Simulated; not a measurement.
# Se4Pb2, PBE: a self-consistent calculation at fixed positions

Program: an electronic-structure code (development build), plane waves with its own PAW datasets. The cell is a known structure type with other elements put in, at an estimated volume. It was generated, and needn't be a real material.

## Input

Lengths are in Å, energies in eV and positions fractional. Keys for the starting density, mixing and convergence are left out.

```yaml
crystal:
  lattice:
    - [4.188457, 0.0, 0.0]
    - [0.0, 4.188457, 0.0]
    - [0.0, 0.0, 8.557909]
  atoms:
    - { symbol: Se, position: [0.0, 0.0, 0.0] }
    - { symbol: Se, position: [0.5, 0.5, 0.0] }
    - { symbol: Se, position: [0.5, 0.0, 0.63] }
    - { symbol: Se, position: [0.0, 0.5, 0.37] }
    - { symbol: Pb, position: [0.5, 0.0, 0.27] }
    - { symbol: Pb, position: [0.0, 0.5, 0.73] }
kpoints:
  mp_grid: { grid: [4, 4, 2], shift: [0.5, 0.5, 0.0] }
magnetization:
  spin_polarized: false
scf:
  occupations: { method: fermi_dirac, width: 0.0138 }
  lower_state_search: "off"
hamiltonian:
  pseudopotentials: { kind: paw }
  xc: pbe
basis:
  ecutwfc: 420
```

## Result

- Free energy: -45689.2973 eV per cell, -7614.8829 eV per atom (its zero depends on the PAW datasets)
- Energy extrapolated to zero smearing: -45689.2917 eV per cell
- Valence electrons: 92
- k-points at the start of the run: 6
- Spin: not polarised

Electrons near each atom are the smooth valence density's integral over a sphere (radii in Å: Se 1.40, Pb 1.40). The spheres may overlap, only waves up to 11 Å⁻¹ are summed, and the values aren't ionic charges.

| Atom | Electrons |
|---|---|
| Se 1 | 14.78 |
| Se 2 | 14.78 |
| Se 3 | 14.86 |
| Se 4 | 14.86 |
| Pb 5 | 11.90 |
| Pb 6 | 11.90 |

Long-wave Fourier components of the smooth valence density, as the integral over the cell of the density times exp(-iG·r), in electrons:

| h k l | d, Å | Re | Im |
|---|---|---|---|
| 0 0 1 | 8.558 | 6.24 | 0.00 |
| 0 0 2 | 4.279 | 5.07 | 0.00 |
| 0 1 1 | 3.762 | 0.00 | 0.04 |
| 0 1 -1 | 3.762 | 0.00 | -0.04 |
| 1 0 1 | 3.762 | 0.00 | -0.04 |
| 1 0 -1 | 3.762 | 0.00 | 0.04 |
| 0 1 2 | 2.993 | 0.00 | -18.0 |
| 0 1 -2 | 2.993 | 0.00 | 18.0 |
| 1 0 2 | 2.993 | 0.00 | 18.0 |
| 1 0 -2 | 2.993 | 0.00 | -18.0 |
| 1 1 0 | 2.962 | -14.6 | 0.00 |
| 1 -1 0 | 2.962 | -14.6 | 0.00 |
| 0 0 3 | 2.853 | 42.0 | 0.00 |
| 1 1 1 | 2.799 | 36.6 | 0.00 |

This state isn't known to be the ground state.
